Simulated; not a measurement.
# BiY, revPBE +U: a self-consistent calculation at fixed positions

Program: an electronic-structure code (development build), plane waves with its own PAW datasets. The cell is a known structure type with other elements put in, then strained and with its atoms displaced. It was generated, and needn't be a real material.

## Input

Lengths are in Å, energies in eV and positions fractional. Keys for the starting density, mixing and convergence are left out.

```yaml
crystal:
  lattice:
    - [3.902756, -0.004922, -0.00496]
    - [-0.004922, 3.918382, -0.036733]
    - [-0.00496, -0.036733, 3.837133]
  atoms:
    - { symbol: Bi, position: [0.973941, 0.970628, 0.924383] }
    - { symbol: "Y", position: [0.50413, 0.565417, 0.560135] }
kpoints:
  mp_grid: { grid: [5, 5, 5], shift: [0.5, 0.5, 0.5] }
magnetization:
  spin_polarized: false
scf:
  occupations: { method: fermi_dirac, width: 0.0134 }
  lower_state_search: "off"
hamiltonian:
  pseudopotentials: { kind: paw }
  xc: revpbe
  hubbard:
    projectors: all-electron-ortho-atomic
    sites: [{ species: "Y", l: d, u_eff: 3.36 }]
basis:
  ecutwfc: 420
```

## Result

- Free energy: -16259.0493 eV per cell, -8129.5246 eV per atom (its zero depends on the PAW datasets)
- Energy extrapolated to zero smearing: -16259.0487 eV per cell
- Valence electrons: 26
- k-points at the start of the run: 63
- Spin: not polarised

Electrons near each atom are the smooth valence density's integral over a sphere (radii in Å: Bi 1.40, Y 1.40). The spheres may overlap, only waves up to 11 Å⁻¹ are summed, and the values aren't ionic charges.

| Atom | Electrons |
|---|---|
| Bi 1 | 13.16 |
| Y 2 | 8.83 |

Eigenvalues of the Hubbard occupation matrices (for one spin):

- Y 2 4d: 0.13 0.16 0.18 0.19 0.29

Long-wave Fourier components of the smooth valence density, as the integral over the cell of the density times exp(-iG·r), in electrons:

| h k l | d, Å | Re | Im |
|---|---|---|---|
| 0 1 0 | 3.918 | 3.88 | 4.60 |
| 1 0 0 | 3.903 | 3.36 | 1.85 |
| 0 0 1 | 3.837 | 2.81 | 7.10 |
| 1 -1 0 | 2.768 | 11.6 | 1.64 |
| 0 1 -1 | 2.768 | 11.7 | -2.22 |
| 1 1 0 | 2.761 | 11.0 | 0.44 |
| 1 0 -1 | 2.740 | 11.2 | -0.56 |
| 1 0 1 | 2.732 | 9.93 | 2.38 |
| 0 1 1 | 2.716 | 8.77 | 1.01 |
| 1 1 -1 | 2.258 | 1.71 | -0.48 |
| 1 -1 1 | 2.257 | 1.20 | 2.30 |
| 1 -1 -1 | 2.233 | 1.97 | -4.89 |
| 1 1 1 | 2.225 | 1.00 | 6.30 |
| 0 2 0 | 1.959 | 5.62 | -0.51 |

This state isn't known to be the ground state.
